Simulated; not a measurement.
# Rh3Sc, PBE: a self-consistent calculation at fixed positions

Program: an electronic-structure code (development build), plane waves with its own PAW datasets. The cell is a crystal's, with a point defect. It was generated, and needn't be a real material.

## Input

Lengths are in Å, energies in eV and positions fractional. Keys for the starting density, mixing and convergence are left out.

```yaml
crystal:
  lattice:
    - [4.004405, 0.072656, 0.021489]
    - [0.072656, 3.971711, 0.04245]
    - [0.021489, 0.04245, 3.962645]
  atoms:
    - { symbol: Rh, position: [0.991803, 0.530986, 0.488275] }
    - { symbol: Sc, position: [0.506463, 0.011246, 0.466674] }
    - { symbol: Rh, position: [0.492764, 0.458617, 0.98985] }
    - { symbol: Rh, position: [0.988374, 0.984248, 0.003422] }
kpoints:
  mp_grid: { grid: [5, 5, 5], shift: [0.0, 0.0, 0.5] }
magnetization:
  spin_polarized: false
scf:
  occupations: { method: fermi_dirac, width: 0.0254 }
  lower_state_search: "off"
hamiltonian:
  pseudopotentials: { kind: paw }
  xc: pbe
basis:
  ecutwfc: 420
```

## Result

- Free energy: -21346.5041 eV per cell, -5336.6260 eV per atom (its zero depends on the PAW datasets)
- Energy extrapolated to zero smearing: -21346.4986 eV per cell
- Valence electrons: 62
- k-points at the start of the run: 63
- Spin: not polarised

Electrons near each atom are the smooth valence density's integral over a sphere (radii in Å: Rh 1.40, Sc 1.40). The spheres may overlap, only waves up to 11 Å⁻¹ are summed, and the values aren't ionic charges.

| Atom | Electrons |
|---|---|
| Rh 1 | 16.27 |
| Sc 2 | 9.84 |
| Rh 3 | 16.28 |
| Rh 4 | 16.28 |

Long-wave Fourier components of the smooth valence density, as the integral over the cell of the density times exp(-iG·r), in electrons:

| h k l | d, Å | Re | Im |
|---|---|---|---|
| 1 0 0 | 4.002 | 5.12 | 1.36 |
| 0 1 0 | 3.969 | -4.55 | -0.11 |
| 0 0 1 | 3.962 | 5.32 | -2.04 |
| 1 1 0 | 2.871 | 3.73 | 7.05 |
| 0 1 1 | 2.834 | 4.65 | -4.54 |
| 1 0 1 | 2.830 | -4.13 | -0.84 |
| 1 0 -1 | 2.801 | -4.37 | -0.13 |
| 0 1 -1 | 2.775 | 4.09 | -1.76 |
| 1 -1 0 | 2.768 | 4.16 | -5.00 |
| 1 1 1 | 2.350 | 29.2 | 4.16 |
| 1 1 -1 | 2.300 | 28.2 | 0.23 |
| 1 -1 -1 | 2.277 | 28.2 | -1.71 |
| 1 -1 1 | 2.261 | 27.8 | 2.04 |
| 2 0 0 | 2.001 | 23.9 | 1.94 |

This state isn't known to be the ground state.
